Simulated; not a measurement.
# Ti2Ge2Sm2, PBE: a self-consistent calculation at fixed positions

Program: an electronic-structure code (development build), plane waves with its own PAW datasets. The cell is strained, with displaced atoms. It was generated, and needn't be a real material.

## Input

Lengths are in Å, energies in eV and positions fractional. Keys for the starting density, mixing and convergence are left out.

```yaml
crystal:
  lattice:
    - [0.005585, 4.245335, 0.155044]
    - [3.980443, 0.005585, -0.036495]
    - [2.062362, 1.830843, -7.490439]
  atoms:
    - { symbol: Ti, position: [0.497659, 0.007602, 0.002918] }
    - { symbol: Ti, position: [0.000427, 0.519856, 0.995286] }
    - { symbol: Ge, position: [0.124027, 0.137977, 0.728576] }
    - { symbol: Ge, position: [0.866166, 0.861731, 0.269237] }
    - { symbol: Sm, position: [0.321699, 0.318898, 0.352704] }
    - { symbol: Sm, position: [0.673491, 0.678785, 0.635949] }
kpoints:
  mp_grid: { grid: [4, 5, 3], shift: [0.5, 0.0, 0.0] }
magnetization:
  spin_polarized: true
scf:
  occupations: { method: fermi_dirac }
hamiltonian:
  pseudopotentials: { kind: paw }
  xc: pbe
basis:
  ecutwfc: 420
```

## Result

- Free energy: -30080.9645 eV per cell, -5013.4941 eV per atom (its zero depends on the PAW datasets)
- Energy extrapolated to zero smearing: -30080.6762 eV per cell
- Valence electrons: 84
- k-points at the start of the run: 30
- Spin: collinear
- Total spin moment of the cell: about 13.8 μB

Electrons near each atom are the smooth valence density's integral over a sphere (radii in Å: Ti 1.40, Ge 1.40, Sm 1.40). The spheres may overlap, only waves up to 11 Å⁻¹ are summed, and the values aren't ionic charges. The spin moments are the program's own, from other spheres that don't overlap.

| Atom | Electrons | Spin moment, μB |
|---|---|---|
| Ti 1 | 10.74 | 0.76 |
| Ti 2 | 10.74 | 0.63 |
| Ge 3 | 13.14 | -0.06 |
| Ge 4 | 13.17 | -0.06 |
| Sm 5 | 13.86 | 5.53 |
| Sm 6 | 13.86 | 5.50 |

Long-wave Fourier components of the smooth valence density, as its integral over the cell times exp(-iG·r), in electrons:

| h k l | d, Å | Re | Im |
|---|---|---|---|
| 0 0 1 | 7.533 | 0.61 | -0.54 |
| 1 0 0 | 4.161 | 5.57 | 0.18 |
| 1 0 1 | 4.000 | 5.02 | 0.34 |
| 0 1 1 | 3.866 | 5.55 | -0.02 |
| 0 1 0 | 3.830 | 5.13 | 0.63 |
| 0 0 2 | 3.767 | -8.54 | -0.41 |
| 1 0 -1 | 3.366 | 2.07 | -1.31 |
| 0 1 2 | 3.148 | 1.26 | 1.03 |
| 1 0 2 | 3.124 | 0.51 | 1.35 |
| 0 1 -1 | 3.091 | 0.85 | 0.55 |
| 1 1 1 | 2.906 | 21.9 | 2.77 |
| 1 -1 0 | 2.895 | 21.8 | -0.59 |
| 1 -1 -1 | 2.763 | -24.5 | -0.94 |
| 1 1 0 | 2.747 | -25.2 | 0.81 |

This state isn't known to be the ground state. An open f shell has many self-consistent states, and a run often ends in a higher one.
